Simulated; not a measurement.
# LaRbO2, LDA: a self-consistent calculation at fixed positions

Program: an electronic-structure code (development build), plane waves with its own PAW datasets. The cell is strained, with displaced atoms. It was generated, and needn't be a real material.

## Input

Lengths are in Å, energies in eV and positions fractional. Keys for the starting density, mixing and convergence are left out.

```yaml
crystal:
  lattice:
    - [3.61806, -0.002093, 0.076377]
    - [-1.810843, 3.275585, 0.027406]
    - [0.134938, -2.050404, 6.732568]
  atoms:
    - { symbol: La, position: [0.522638, 0.018257, 0.480368] }
    - { symbol: Rb, position: [0.991268, 0.060712, 0.033404] }
    - { symbol: O, position: [0.309477, 0.520766, 0.664214] }
    - { symbol: O, position: [0.816773, 0.570056, 0.339858] }
kpoints:
  mp_grid: { grid: [6, 6, 3], shift: [0.0, 0.0, 0.0] }
magnetization:
  spin_polarized: false
scf:
  occupations: { method: fermi_dirac }
  lower_state_search: "off"
hamiltonian:
  pseudopotentials: { kind: paw }
  xc: lda
basis:
  ecutwfc: 420
```

## Result

- Free energy: -10362.4377 eV per cell, -2590.6094 eV per atom (its zero depends on the PAW datasets)
- Energy extrapolated to zero smearing: -10362.4377 eV per cell
- Valence electrons: 32
- k-points at the start of the run: 56
- Spin: not polarised

Electrons near each atom are the smooth valence density's integral over a sphere (radii in Å: La 1.40, Rb 1.40, O 0.95). The spheres may overlap, only waves up to 11 Å⁻¹ are summed, and the values aren't ionic charges.

| Atom | Electrons |
|---|---|
| La 1 | 8.42 |
| Rb 2 | 7.47 |
| O 3 | 5.57 |
| O 4 | 5.67 |

Long-wave Fourier components of the smooth valence density, as the integral over the cell of the density times exp(-iG·r), in electrons:

| h k l | d, Å | Re | Im |
|---|---|---|---|
| 0 0 1 | 6.768 | -7.58 | -2.47 |
| 0 0 2 | 3.384 | 4.58 | -0.58 |
| 0 1 -1 | 3.211 | 3.63 | -0.71 |
| 0 1 0 | 3.151 | -0.47 | 0.48 |
| 1 0 0 | 3.151 | 0.28 | 0.80 |
| 1 -1 0 | 3.122 | 0.85 | 1.82 |
| 1 -1 1 | 3.039 | -0.08 | 2.40 |
| 1 0 -1 | 2.973 | 0.58 | 2.95 |
| 1 0 1 | 2.752 | 13.8 | -3.51 |
| 0 1 -2 | 2.702 | 11.6 | -2.35 |
| 1 -1 -1 | 2.668 | 12.6 | 0.96 |
| 0 1 1 | 2.599 | 4.68 | -3.44 |
| 1 -1 2 | 2.518 | 6.76 | -1.46 |
| 1 0 -2 | 2.431 | 6.38 | -0.05 |

This state isn't known to be the ground state.
